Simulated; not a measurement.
# N6Mg6B2, a composed functional: a self-consistent calculation at fixed positions

Program: an electronic-structure code (development build), plane waves with its own PAW datasets. The cell is strained, with displaced atoms. It was generated, and needn't be a real material.

## Input

Lengths are in Å, energies in eV and positions fractional. Keys for the starting density, mixing and convergence are left out.

```yaml
crystal:
  lattice:
    - [1.77023, 2.987529, 0.029191]
    - [-1.733922, 2.966572, 0.028496]
    - [0.003143, 0.150675, 15.198734]
  atoms:
    - { symbol: "N", position: [0.354209, 0.334415, 0.245814] }
    - { symbol: "N", position: [0.656507, 0.655994, 0.748303] }
    - { symbol: "N", position: [0.993306, 0.002378, 0.081221] }
    - { symbol: "N", position: [0.010376, 0.010083, 0.58109] }
    - { symbol: "N", position: [0.018717, 0.980425, 0.413424] }
    - { symbol: "N", position: [0.008, 0.006511, 0.915587] }
    - { symbol: Mg, position: [0.341513, 0.317076, 0.119102] }
    - { symbol: Mg, position: [0.656648, 0.673379, 0.619003] }
    - { symbol: Mg, position: [0.342125, 0.32015, 0.374595] }
    - { symbol: Mg, position: [0.669455, 0.653076, 0.87655] }
    - { symbol: Mg, position: [0.971861, 0.991939, 0.254307] }
    - { symbol: Mg, position: [0.99927, 0.997833, 0.74875] }
    - { symbol: B, position: [0.996636, 0.013064, 0.998654] }
    - { symbol: B, position: [0.973127, 0.029464, 0.50219] }
kpoints:
  mp_grid: { grid: [6, 6, 2], shift: [0.0, 0.5, 0.0] }
magnetization:
  spin_polarized: false
scf:
  occupations: { method: fermi_dirac }
  lower_state_search: "off"
hamiltonian:
  pseudopotentials: { kind: paw }
  xc: { exchange: { slater: 0.69, rpw86: 0.31 }, correlation: lyp }
basis:
  ecutwfc: 420
```

## Result

- Free energy: -13981.2075 eV per cell, -998.6577 eV per atom (its zero depends on the PAW datasets)
- Energy extrapolated to zero smearing: -13981.2072 eV per cell
- Valence electrons: 96
- k-points at the start of the run: 36
- Spin: not polarised

Electrons near each atom are the smooth valence density's integral over a sphere (radii in Å: N 1.02, Mg 1.40, B 1.15). The spheres may overlap, only waves up to 11 Å⁻¹ are summed, and the values aren't ionic charges.

| Atom | Electrons |
|---|---|
| N 1 | 5.04 |
| N 2 | 5.02 |
| N 3 | 5.30 |
| N 4 | 5.38 |
| N 5 | 5.17 |
| N 6 | 5.30 |
| Mg 7 | 9.79 |
| Mg 8 | 9.75 |
| Mg 9 | 9.81 |
| Mg 10 | 9.78 |
| Mg 11 | 9.87 |
| Mg 12 | 9.80 |
| B 13 | 5.07 |
| B 14 | 4.90 |

Long-wave Fourier components of the smooth valence density, as its integral over the cell times exp(-iG·r), in electrons:

| h k l | d, Å | Re | Im |
|---|---|---|---|
| 0 0 1 | 15.197 | -0.13 | -0.10 |
| 0 0 2 | 7.598 | -12.2 | 0.30 |
| 0 0 3 | 5.066 | 1.07 | 0.30 |
| 0 0 4 | 3.799 | -11.7 | -2.52 |
| 0 0 5 | 3.039 | -1.20 | 0.79 |
| 1 0 0 | 3.036 | 11.6 | 1.21 |
| 0 1 0 | 3.004 | 13.8 | -0.79 |
| 1 0 1 | 2.983 | -21.1 | 0.79 |
| 1 1 0 | 2.977 | 13.8 | 0.38 |
| 1 0 -1 | 2.971 | 21.4 | -0.49 |
| 0 1 1 | 2.952 | -23.4 | -2.13 |
| 0 1 -1 | 2.941 | 22.0 | 0.08 |
| 1 1 1 | 2.932 | 25.3 | 1.19 |
| 1 1 -1 | 2.910 | -25.5 | -0.56 |

This state isn't known to be the ground state.
